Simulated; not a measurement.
# Dy2, PBE: a self-consistent calculation at fixed positions

Program: an electronic-structure code (development build), plane waves with its own PAW datasets. The cell is a known structure type with other elements put in, then strained and with its atoms displaced. It was generated, and needn't be a real material.

## Input

Lengths are in Å, energies in eV and positions fractional. Keys for the starting density, mixing and convergence are left out.

```yaml
crystal:
  lattice:
    - [1.803372, 3.120943, -0.000162]
    - [-1.800807, 3.119462, -0.000912]
    - [0.001178, -0.000974, 5.654316]
  atoms:
    - { symbol: Dy, position: [0.387441, 0.306943, 0.302903] }
    - { symbol: Dy, position: [0.688805, 0.676878, 0.772248] }
kpoints:
  mp_grid: { grid: [6, 6, 3], shift: [0.0, 0.0, 0.5] }
magnetization:
  spin_polarized: false
scf:
  occupations: { method: fermi_dirac }
  lower_state_search: "off"
hamiltonian:
  pseudopotentials: { kind: paw }
  xc: pbe
basis:
  ecutwfc: 420
```

## Result

- Free energy: -21203.7055 eV per cell, -10601.8527 eV per atom (its zero depends on the PAW datasets)
- Energy extrapolated to zero smearing: -21202.9628 eV per cell
- Valence electrons: 40
- k-points at the start of the run: 56
- Spin: not polarised

Electrons near each atom are the smooth valence density's integral over a sphere (radii in Å: Dy 1.40). The spheres may overlap, only waves up to 11 Å⁻¹ are summed, and the values aren't ionic charges.

| Atom | Electrons |
|---|---|
| Dy 1 | 17.92 |
| Dy 2 | 17.92 |

Long-wave Fourier components of the smooth valence density, as its integral over the cell times exp(-iG·r), in electrons:

| h k l | d, Å | Re | Im |
|---|---|---|---|
| 0 0 1 | 5.654 | -3.23 | 0.78 |
| 1 0 0 | 3.122 | -14.7 | 3.59 |
| 1 1 0 | 3.120 | -13.0 | 2.49 |
| 0 1 0 | 3.120 | -10.3 | -0.52 |
| 0 0 2 | 2.827 | -21.2 | 10.8 |
| 1 0 1 | 2.733 | -15.8 | 8.14 |
| 1 0 -1 | 2.733 | 20.4 | -0.07 |
| 0 1 -1 | 2.732 | 21.6 | 6.36 |
| 1 1 -1 | 2.732 | -19.0 | -0.90 |
| 1 1 1 | 2.732 | 19.5 | -8.80 |
| 0 1 1 | 2.731 | -20.3 | 3.81 |
| 1 0 2 | 2.096 | 10.2 | -8.82 |
| 0 1 -2 | 2.095 | 3.47 | 2.00 |
| 1 0 -2 | 2.095 | 7.57 | 1.79 |

This state isn't known to be the ground state.
